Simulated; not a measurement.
# Rh4BaGaB4, r2SCAN: a self-consistent calculation at fixed positions

Program: an electronic-structure code (development build), plane waves with its own PAW datasets. The cell is a crystal's, with a point defect. It was generated, and needn't be a real material.

## Input

Lengths are in Å, energies in eV and positions fractional. Keys for the starting density, mixing and convergence are left out.

```yaml
crystal:
  lattice:
    - [0.280003, 7.236349, 0.097072]
    - [3.733336, 0.140002, -0.03149]
    - [1.981912, 1.809352, -5.409416]
  atoms:
    - { symbol: Rh, position: [0.379861, 0.248103, 0.502431] }
    - { symbol: Rh, position: [0.854401, 0.246737, 0.50748] }
    - { symbol: Rh, position: [0.125646, 0.768731, 0.499159] }
    - { symbol: Rh, position: [0.627803, 0.781703, 0.47024] }
    - { symbol: Ba, position: [0.006978, 0.067945, 0.947968] }
    - { symbol: Ga, position: [0.487007, 0.981841, 0.986346] }
    - { symbol: B, position: [0.146797, 0.290866, 0.403977] }
    - { symbol: B, position: [0.666575, 0.288325, 0.373704] }
    - { symbol: B, position: [0.341818, 0.673867, 0.655575] }
    - { symbol: B, position: [0.818644, 0.662233, 0.637816] }
kpoints:
  mp_grid: { grid: [3, 5, 4], shift: [0.0, 0.5, 0.5] }
magnetization:
  spin_polarized: false
scf:
  occupations: { method: cold, width: 0.067 }
  lower_state_search: "off"
hamiltonian:
  pseudopotentials: { kind: paw }
  xc: r2scan
basis:
  ecutwfc: 500
```

## Result

- Free energy: -36039.6101 eV per cell, -3603.9610 eV per atom (its zero depends on the PAW datasets)
- Energy extrapolated to zero smearing: -36039.6104 eV per cell
- Valence electrons: 103
- k-points at the start of the run: 30
- Spin: not polarised

Electrons near each atom are the smooth valence density's integral over a sphere (radii in Å: Rh 1.40, Ba 1.40, Ga 1.40, B 1.15). The spheres may overlap, only waves up to 11 Å⁻¹ are summed, and the values aren't ionic charges.

| Atom | Electrons |
|---|---|
| Rh 1 | 17.25 |
| Rh 2 | 17.48 |
| Rh 3 | 17.24 |
| Rh 4 | 17.48 |
| Ba 5 | 7.50 |
| Ga 6 | 11.63 |
| B 7 | 3.72 |
| B 8 | 4.21 |
| B 9 | 3.27 |
| B 10 | 3.49 |

Long-wave Fourier components of the smooth valence density, as its integral over the cell times exp(-iG·r), in electrons:

| h k l | d, Å | Re | Im |
|---|---|---|---|
| 1 0 0 | 6.905 | -5.78 | 0.84 |
| 0 0 1 | 5.416 | -46.8 | 2.04 |
| 1 0 1 | 5.037 | -1.77 | 0.12 |
| 1 0 -1 | 3.760 | -6.32 | -4.75 |
| 0 1 1 | 3.542 | 10.1 | 1.51 |
| 0 1 0 | 3.503 | 15.5 | -1.39 |
| 2 0 0 | 3.453 | 7.92 | 0.53 |
| 2 0 1 | 3.397 | 11.2 | 3.68 |
| 1 1 1 | 3.378 | -6.27 | -3.43 |
| 1 -1 0 | 3.164 | -7.61 | 1.10 |
| 1 1 0 | 3.085 | -5.14 | -1.62 |
| 1 -1 -1 | 2.965 | -5.15 | 3.14 |
| 1 0 2 | 2.817 | -8.40 | -2.67 |
| 0 0 2 | 2.708 | 48.5 | 5.55 |

This state isn't known to be the ground state.
